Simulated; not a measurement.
# YPdSn3, HSE06: a self-consistent calculation at fixed positions

Program: an electronic-structure code (development build), plane waves with its own PAW datasets. The cell is a known structure type with other elements put in, then strained and with its atoms displaced. It was generated, and needn't be a real material.

## Input

Lengths are in Å, energies in eV and positions fractional. Keys for the starting density, mixing and convergence are left out.

```yaml
crystal:
  lattice:
    - [0.023431, 4.702128, 0.027067]
    - [4.730293, 0.023431, -0.010369]
    - [2.389017, 2.331051, -5.573044]
  atoms:
    - { symbol: "Y", position: [0.992253, 0.976545, 0.003047], spin: 0.0 }
    - { symbol: Pd, position: [0.629313, 0.652487, 0.732065], spin: 1.0 }
    - { symbol: Sn, position: [0.728269, 0.220097, 0.506118], spin: 0.0 }
    - { symbol: Sn, position: [0.248176, 0.710496, 0.513418], spin: 0.0 }
    - { symbol: Sn, position: [0.424828, 0.399267, 0.172551], spin: 0.0 }
kpoints:
  mp_grid: { grid: [3, 3, 2], shift: [0, 0, 0] }
magnetization:
  spin_polarized: true
scf:
  occupations: { method: gaussian, width: 0.0181 }
hamiltonian:
  pseudopotentials: { kind: paw }
  xc: hse06
basis:
  ecutwfc: 420
```

## Result

The hybrid ran on the mesh above. Its free energy and density were then corrected to a 4×4×3 mesh, by adding the change that a PBE run showed between the two meshes.

- Free energy: -28913.4719 eV per cell, -5782.6944 eV per atom (its zero depends on the PAW datasets)
- Valence electrons: 71
- k-points at the start of the run: 10
- Spin: collinear
- Total spin moment of the cell: about 0.0 μB

Electrons near each atom are the smooth valence density's integral over a sphere (radii in Å: Y 1.40, Pd 1.40, Sn 1.40). The spheres may overlap, only waves up to 11 Å⁻¹ are summed, and the values aren't ionic charges. The spin moments are the program's own, from other spheres that don't overlap.

| Atom | Electrons | Spin moment, μB |
|---|---|---|
| Y 1 | 8.62 | 0.04 |
| Pd 2 | 17.59 | 0.01 |
| Sn 3 | 12.30 | 0.00 |
| Sn 4 | 12.27 | 0.00 |
| Sn 5 | 12.40 | 0.01 |

Long-wave Fourier components of the smooth valence density, as its integral over the cell times exp(-iG·r), in electrons:

| h k l | d, Å | Re | Im |
|---|---|---|---|
| 0 0 1 | 5.581 | -11.2 | 6.65 |
| 0 1 1 | 4.362 | -13.1 | -4.10 |
| 1 0 0 | 4.351 | -13.5 | 6.03 |
| 0 1 0 | 4.348 | -10.4 | 6.61 |
| 1 0 1 | 4.315 | -9.01 | -4.84 |
| 1 1 1 | 3.351 | 9.87 | -3.98 |
| 1 -1 0 | 3.318 | 9.43 | 2.39 |
| 1 0 -1 | 2.934 | 14.6 | -0.66 |
| 0 1 2 | 2.931 | 13.4 | 0.86 |
| 0 1 -1 | 2.918 | 16.9 | -1.35 |
| 1 0 2 | 2.901 | 13.7 | 1.71 |
| 1 1 0 | 2.880 | 21.0 | 1.40 |
| 1 1 2 | 2.867 | 23.6 | 7.83 |
| 1 -1 -1 | 2.866 | 25.4 | -6.69 |

This state isn't known to be the ground state.
